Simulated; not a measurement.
# HSc6, PBE +U: a self-consistent calculation at fixed positions

Program: an electronic-structure code (development build), plane waves with its own PAW datasets. The cell is a known structure type with other elements put in, at an estimated volume. It was generated, and needn't be a real material.

## Input

Lengths are in Å, energies in eV and positions fractional. Keys for the starting density, mixing and convergence are left out.

```yaml
crystal:
  lattice:
    - [2.79101, 4.834169, 0.0]
    - [-2.79101, 4.834169, 0.0]
    - [-2.79101, 1.611387, 5.097903]
  atoms:
    - { symbol: H, position: [0.0, 0.0, 0.0] }
    - { symbol: Sc, position: [0.375, 0.84, 0.24] }
    - { symbol: Sc, position: [0.785, 0.135, 0.24] }
    - { symbol: Sc, position: [0.08, 0.545, 0.24] }
    - { symbol: Sc, position: [0.625, 0.16, 0.76] }
    - { symbol: Sc, position: [0.215, 0.865, 0.76] }
    - { symbol: Sc, position: [0.92, 0.455, 0.76] }
kpoints:
  mp_grid: { grid: [4, 5, 4], shift: [0.5, 0.0, 0.0] }
magnetization:
  spin_polarized: false
scf:
  occupations: { method: fermi_dirac }
  lower_state_search: "off"
hamiltonian:
  pseudopotentials: { kind: paw }
  xc: pbe
  hubbard:
    projectors: all-electron-ortho-atomic
    sites: [{ species: Sc, l: d, u_eff: 1.19 }]
basis:
  ecutwfc: 420
```

## Result

- Free energy: -12824.0446 eV per cell, -1832.0064 eV per atom (its zero depends on the PAW datasets)
- Energy extrapolated to zero smearing: -12823.8706 eV per cell
- Valence electrons: 67
- k-points at the start of the run: 40
- Spin: not polarised

Electrons near each atom are the smooth valence density's integral over a sphere (radii in Å: H 0.66, Sc 1.40). The spheres may overlap, only waves up to 11 Å⁻¹ are summed, and the values aren't ionic charges.

| Atom | Electrons |
|---|---|
| H 1 | 0.77 |
| Sc 2 | 9.66 |
| Sc 3 | 9.66 |
| Sc 4 | 9.66 |
| Sc 5 | 9.66 |
| Sc 6 | 9.66 |
| Sc 7 | 9.66 |

Eigenvalues of the Hubbard occupation matrices (for one spin):

- Sc 2 3d: 0.15 0.15 0.21 0.23 0.25
- Sc 3 3d: 0.15 0.16 0.21 0.23 0.25
- Sc 4 3d: 0.15 0.16 0.21 0.23 0.25
- Sc 5 3d: 0.15 0.15 0.21 0.23 0.25
- Sc 6 3d: 0.15 0.16 0.21 0.23 0.25
- Sc 7 3d: 0.15 0.16 0.21 0.23 0.25

Long-wave Fourier components of the smooth valence density, as its integral over the cell times exp(-iG·r), in electrons:

| h k l | d, Å | Re | Im |
|---|---|---|---|
| 0 0 1 | 5.098 | 4.21 | 0.00 |
| 0 1 1 | 4.609 | 7.35 | 0.00 |
| 1 0 0 | 4.609 | 7.35 | 0.00 |
| 1 1 0 | 4.609 | 7.35 | 0.00 |
| 0 1 0 | 4.086 | 4.48 | 0.00 |
| 1 0 -1 | 4.086 | 4.48 | 0.00 |
| 1 1 1 | 4.086 | 4.48 | 0.00 |
| 1 1 -1 | 2.999 | -1.77 | 0.00 |
| 0 1 2 | 2.999 | -1.77 | 0.00 |
| 1 0 1 | 2.999 | -1.77 | 0.00 |
| 2 1 0 | 2.791 | -15.9 | 0.00 |
| 1 2 1 | 2.791 | -15.9 | 0.00 |
| 1 -1 -1 | 2.791 | -15.9 | 0.00 |
| 1 1 2 | 2.585 | -3.34 | 0.00 |

This state isn't known to be the ground state.
